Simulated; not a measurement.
# Cs3GaF6, PBE: a self-consistent calculation at fixed positions

Program: an electronic-structure code (development build), plane waves with its own PAW datasets. The cell matches entry 7713196 of the Crystallography Open Database, at 1.041 times its volume per atom.

## Input

Lengths are in Å, energies in eV and positions fractional. Keys for the starting density, mixing and convergence are left out.

```yaml
crystal:
  lattice:
    - [0.0, 4.788244, 4.788244]
    - [4.788244, 0.0, 4.788244]
    - [4.788244, 4.788244, 0.0]
  atoms:
    - { symbol: Cs, position: [0.75, 0.75, 0.75] }
    - { symbol: Cs, position: [0.25, 0.25, 0.25] }
    - { symbol: Cs, position: [0.0, 0.0, 0.0] }
    - { symbol: Ga, position: [0.5, 0.5, 0.5] }
    - { symbol: F, position: [0.2965, 0.7035, 0.7035] }
    - { symbol: F, position: [0.7035, 0.2965, 0.7035] }
    - { symbol: F, position: [0.7035, 0.2965, 0.2965] }
    - { symbol: F, position: [0.2965, 0.7035, 0.2965] }
    - { symbol: F, position: [0.7035, 0.7035, 0.2965] }
    - { symbol: F, position: [0.2965, 0.2965, 0.7035] }
kpoints:
  mp_grid: { grid: [3, 3, 3], shift: [0.0, 0.0, 0.0] }
magnetization:
  spin_polarized: false
scf:
  occupations: { method: fermi_dirac }
  lower_state_search: "off"
hamiltonian:
  pseudopotentials: { kind: paw }
  xc: pbe
basis:
  ecutwfc: 420
```

## Result

- Free energy: -25656.5653 eV per cell, -2565.6565 eV per atom (its zero depends on the PAW datasets)
- Energy extrapolated to zero smearing: -25656.5653 eV per cell
- Valence electrons: 82
- k-points at the start of the run: 4
- Spin: not polarised

Electrons near each atom are the smooth valence density's integral over a sphere (radii in Å: Cs 1.40, Ga 1.40, F 0.96). The spheres may overlap, only waves up to 11 Å⁻¹ are summed, and the values aren't ionic charges.

| Atom | Electrons |
|---|---|
| Cs 1 | 6.67 |
| Cs 2 | 6.67 |
| Cs 3 | 6.75 |
| Ga 4 | 12.81 |
| F 5 | 6.70 |
| F 6 | 6.70 |
| F 7 | 6.70 |
| F 8 | 6.70 |
| F 9 | 6.70 |
| F 10 | 6.70 |

Long-wave Fourier components of the smooth valence density, as its integral over the cell times exp(-iG·r), in electrons:

| h k l | d, Å | Re | Im |
|---|---|---|---|
| 0 0 1 | 5.529 | -16.4 | 0.00 |
| 0 1 0 | 5.529 | -16.4 | 0.00 |
| 1 0 0 | 5.529 | -16.4 | 0.00 |
| 1 1 1 | 5.529 | -16.4 | 0.00 |
| 0 1 1 | 4.788 | 20.4 | 0.00 |
| 1 0 1 | 4.788 | 20.4 | 0.00 |
| 1 1 0 | 4.788 | 20.4 | 0.00 |
| 0 1 -1 | 3.386 | 12.8 | 0.00 |
| 1 0 -1 | 3.386 | 12.8 | 0.00 |
| 1 1 2 | 3.386 | 12.8 | 0.00 |
| 1 -1 0 | 3.386 | 12.8 | 0.00 |
| 1 2 1 | 3.386 | 12.8 | 0.00 |
| 2 1 1 | 3.386 | 12.8 | 0.00 |
| 0 1 2 | 2.887 | -3.84 | 0.00 |

This state isn't known to be the ground state.
